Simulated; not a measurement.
# Eu4N2P4, r2SCAN: a self-consistent calculation at fixed positions

Program: an electronic-structure code (development build), plane waves with its own PAW datasets. The cell is a known structure type with other elements put in, then strained and with its atoms displaced. It was generated, and needn't be a real material.

## Input

Lengths are in Å, energies in eV and positions fractional. Keys for the starting density, mixing and convergence are left out.

```yaml
crystal:
  lattice:
    - [4.049774, 0.094693, 0.005751]
    - [1.844407, -7.462017, 0.022488]
    - [-0.010051, 0.017983, -6.8611]
  atoms:
    - { symbol: Eu, position: [0.725604, 0.585606, 0.543386] }
    - { symbol: Eu, position: [0.307416, 0.401217, 0.028069] }
    - { symbol: Eu, position: [0.559366, 0.938737, 0.19023] }
    - { symbol: Eu, position: [0.518745, 0.057605, 0.710587] }
    - { symbol: "N", position: [0.903909, 0.17684, 0.354207] }
    - { symbol: "N", position: [0.113756, 0.800413, 0.850154] }
    - { symbol: P, position: [0.912686, 0.136113, 0.029053] }
    - { symbol: P, position: [0.069902, 0.885244, 0.511227] }
    - { symbol: P, position: [0.660239, 0.648802, 0.934307] }
    - { symbol: P, position: [0.298583, 0.339067, 0.406755] }
kpoints:
  mp_grid: { grid: [5, 3, 3], shift: [0.0, 0.0, 0.5] }
magnetization:
  spin_polarized: false
scf:
  occupations: { method: gaussian, width: 0.0941 }
hamiltonian:
  pseudopotentials: { kind: paw }
  xc: r2scan
basis:
  ecutwfc: 500
```

## Result

- Free energy: -38899.7888 eV per cell, -3889.9789 eV per atom (its zero depends on the PAW datasets)
- Energy extrapolated to zero smearing: -38899.7432 eV per cell
- Valence electrons: 98
- k-points at the start of the run: 23
- Spin: not polarised

Electrons near each atom are the smooth valence density's integral over a sphere (radii in Å: Eu 1.40, N 1.02, P 1.39). The spheres may overlap, only waves up to 11 Å⁻¹ are summed, and the values aren't ionic charges.

| Atom | Electrons |
|---|---|
| Eu 1 | 14.76 |
| Eu 2 | 14.87 |
| Eu 3 | 14.83 |
| Eu 4 | 14.80 |
| N 5 | 4.43 |
| N 6 | 4.39 |
| P 7 | 4.68 |
| P 8 | 4.53 |
| P 9 | 4.51 |
| P 10 | 4.48 |

Long-wave Fourier components of the smooth valence density, as its integral over the cell times exp(-iG·r), in electrons:

| h k l | d, Å | Re | Im |
|---|---|---|---|
| 0 1 0 | 7.503 | 7.68 | -1.04 |
| 0 0 1 | 6.861 | 2.38 | 0.94 |
| 0 1 -1 | 5.077 | 4.66 | -5.32 |
| 0 1 1 | 5.050 | -3.23 | -7.36 |
| 1 0 0 | 3.954 | -19.7 | 5.96 |
| 1 1 0 | 3.861 | -19.9 | 5.36 |
| 0 2 0 | 3.752 | 18.5 | 0.27 |
| 0 0 2 | 3.430 | 7.18 | -12.1 |
| 1 0 -1 | 3.428 | -3.74 | -14.5 |
| 1 0 1 | 3.424 | -4.56 | -16.9 |
| 1 1 -1 | 3.371 | 1.57 | 15.3 |
| 1 1 1 | 3.359 | -1.59 | 16.1 |
| 0 2 -1 | 3.299 | -16.5 | 16.8 |
| 0 2 1 | 3.284 | 13.7 | 19.0 |

This state isn't known to be the ground state.
